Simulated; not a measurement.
# Al2Pd2Br2O2, PBE0: a self-consistent calculation at fixed positions

Program: an electronic-structure code (development build), plane waves with its own PAW datasets. The cell is a known structure type with other elements put in, then strained and with its atoms displaced. It was generated, and needn't be a real material.

## Input

Lengths are in Å, energies in eV and positions fractional. Keys for the starting density, mixing and convergence are left out.

```yaml
crystal:
  lattice:
    - [3.614122, 0.001155, -0.002246]
    - [0.001155, 3.589403, -0.000793]
    - [-0.006246, -0.002206, 9.995753]
  atoms:
    - { symbol: Al, position: [0.236106, 0.241645, 0.891331] }
    - { symbol: Al, position: [0.737446, 0.743446, 0.109923] }
    - { symbol: Pd, position: [0.239471, 0.236136, 0.34337] }
    - { symbol: Pd, position: [0.750304, 0.745378, 0.657045] }
    - { symbol: Br, position: [0.251432, 0.245642, 0.591757] }
    - { symbol: Br, position: [0.750142, 0.758198, 0.402832] }
    - { symbol: O, position: [0.750953, 0.256342, 0.992887] }
    - { symbol: O, position: [0.252398, 0.75812, 0.000965] }
kpoints:
  mp_grid: { grid: [3, 4, 1], shift: [0, 0, 0] }
magnetization:
  spin_polarized: false
scf:
  occupations: { method: gaussian, width: 0.1209 }
hamiltonian:
  pseudopotentials: { kind: paw }
  xc: pbe0
basis:
  ecutwfc: 420
```

## Result

The hybrid ran on the mesh above. Its free energy and density were then corrected to a 5×5×2 mesh, by adding the change that a PBE run showed between the two meshes.

- Free energy: -21729.8642 eV per cell, -2716.2330 eV per atom (its zero depends on the PAW datasets)
- Valence electrons: 68
- k-points at the start of the run: 7
- Spin: not polarised

Electrons near each atom are the smooth valence density's integral over a sphere (radii in Å: Al 1.40, Pd 1.40, Br 1.40, O 0.95). The spheres may overlap, only waves up to 11 Å⁻¹ are summed, and the values aren't ionic charges.

| Atom | Electrons |
|---|---|
| Al 1 | 2.03 |
| Al 2 | 1.92 |
| Pd 3 | 17.39 |
| Pd 4 | 17.34 |
| Br 5 | 6.30 |
| Br 6 | 6.30 |
| O 7 | 5.70 |
| O 8 | 5.70 |

Long-wave Fourier components of the smooth valence density, as its integral over the cell times exp(-iG·r), in electrons:

| h k l | d, Å | Re | Im |
|---|---|---|---|
| 0 0 1 | 9.996 | -14.1 | 0.06 |
| 0 0 2 | 4.998 | 3.44 | 0.58 |
| 1 0 0 | 3.614 | 0.84 | 0.04 |
| 0 1 0 | 3.589 | 1.13 | 0.04 |
| 1 0 -1 | 3.400 | 16.5 | 0.71 |
| 1 0 1 | 3.397 | -17.4 | -0.57 |
| 0 1 -1 | 3.379 | 15.8 | 1.34 |
| 0 1 1 | 3.378 | -17.0 | -1.20 |
| 0 0 3 | 3.332 | 35.5 | 0.56 |
| 1 0 -2 | 2.930 | -16.7 | -1.02 |
| 1 0 2 | 2.927 | 16.0 | 0.49 |
| 0 1 -2 | 2.916 | -17.3 | -1.52 |
| 0 1 2 | 2.915 | 17.1 | 1.05 |
| 1 1 0 | 2.548 | -16.2 | -2.28 |

This state isn't known to be the ground state.
